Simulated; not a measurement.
# V4O4Rb4, PBE +U: a self-consistent calculation at fixed positions

Program: an electronic-structure code (development build), plane waves with its own PAW datasets. The cell is a known structure type with other elements put in, at an estimated volume. It was generated, and needn't be a real material.

## Input

Lengths are in Å, energies in eV and positions fractional. Keys for the starting density, mixing and convergence are left out.

```yaml
crystal:
  lattice:
    - [0.0, 0.0, 5.66953806]
    - [4.87225958, -4.87225958, 2.83476903]
    - [4.87225958, 4.87225958, -2.83476903]
  atoms:
    - { symbol: V, position: [0.1398, 0.0, 0.2796], spin: 2.0 }
    - { symbol: V, position: [0.1398, 0.7204, 0.0], spin: -2.0 }
    - { symbol: V, position: [0.8602, 0.0, 0.7204], spin: 2.0 }
    - { symbol: V, position: [0.8602, 0.2796, 0.0], spin: -2.0 }
    - { symbol: O, position: [0.0, 0.2788, 0.2788] }
    - { symbol: O, position: [0.2788, 0.7212, 0.2788] }
    - { symbol: O, position: [0.0, 0.7212, 0.7212] }
    - { symbol: O, position: [0.7212, 0.2788, 0.7212] }
    - { symbol: Rb, position: [0.5, 0.6866, 0.6866] }
    - { symbol: Rb, position: [0.1866, 0.3134, 0.6866] }
    - { symbol: Rb, position: [0.5, 0.3134, 0.3134] }
    - { symbol: Rb, position: [0.8134, 0.6866, 0.3134] }
kpoints:
  mp_grid: { grid: [4, 3, 3], shift: [0.5, 0.5, 0.5] }
magnetization:
  spin_polarized: true
scf:
  occupations: { method: fermi_dirac }
hamiltonian:
  pseudopotentials: { kind: paw }
  xc: pbe
  hubbard: { projectors: atomic, sites: [{ species: V, l: d, u_eff: 1.92 }] }
basis:
  ecutwfc: 420
```

## Result

- Free energy: -26983.6010 eV per cell, -2248.6334 eV per atom (its zero depends on the PAW datasets)
- Energy extrapolated to zero smearing: -26983.5009 eV per cell
- Valence electrons: 112
- k-points at the start of the run: 18 (the crystal's symmetry wasn't imposed)
- Spin: collinear
- Total spin moment of the cell: about 0.0 μB

Electrons near each atom are the smooth valence density's integral over a sphere (radii in Å: V 1.40, O 0.95, Rb 1.40). The spheres may overlap, only waves up to 11 Å⁻¹ are summed, and the values aren't ionic charges. The spin moments are the program's own, from other spheres that don't overlap.

| Atom | Electrons | Spin moment, μB |
|---|---|---|
| V 1 | 12.40 | -1.81 |
| V 2 | 12.40 | -1.81 |
| V 3 | 12.40 | 1.81 |
| V 4 | 12.40 | 1.81 |
| O 5 | 5.71 | 0.00 |
| O 6 | 5.71 | 0.08 |
| O 7 | 5.71 | 0.00 |
| O 8 | 5.71 | -0.08 |
| Rb 9 | 7.52 | 0.00 |
| Rb 10 | 7.52 | 0.00 |
| Rb 11 | 7.52 | 0.00 |
| Rb 12 | 7.52 | 0.00 |

Long-wave Fourier components of the smooth valence density, as its integral over the cell times exp(-iG·r), in electrons:

| h k l | d, Å | Re | Im |
|---|---|---|---|
| 0 0 1 | 6.890 | 3.40 | 0.00 |
| 0 1 0 | 6.890 | 3.40 | 0.00 |
| 1 0 0 | 4.901 | 28.5 | 0.00 |
| 1 0 -1 | 4.901 | 28.6 | 0.00 |
| 1 1 0 | 4.901 | 28.6 | 0.00 |
| 1 1 -1 | 4.901 | 28.5 | 0.00 |
| 0 1 1 | 4.872 | -3.34 | 0.00 |
| 0 1 -1 | 4.872 | -3.35 | 0.00 |
| 1 0 1 | 3.455 | -4.44 | 0.00 |
| 1 0 -2 | 3.455 | -4.43 | 0.00 |
| 1 1 1 | 3.455 | -4.43 | 0.00 |
| 1 1 -2 | 3.455 | -4.44 | 0.00 |
| 1 2 0 | 3.455 | -4.43 | 0.00 |
| 1 2 -1 | 3.455 | -4.44 | 0.00 |

This state isn't known to be the ground state.
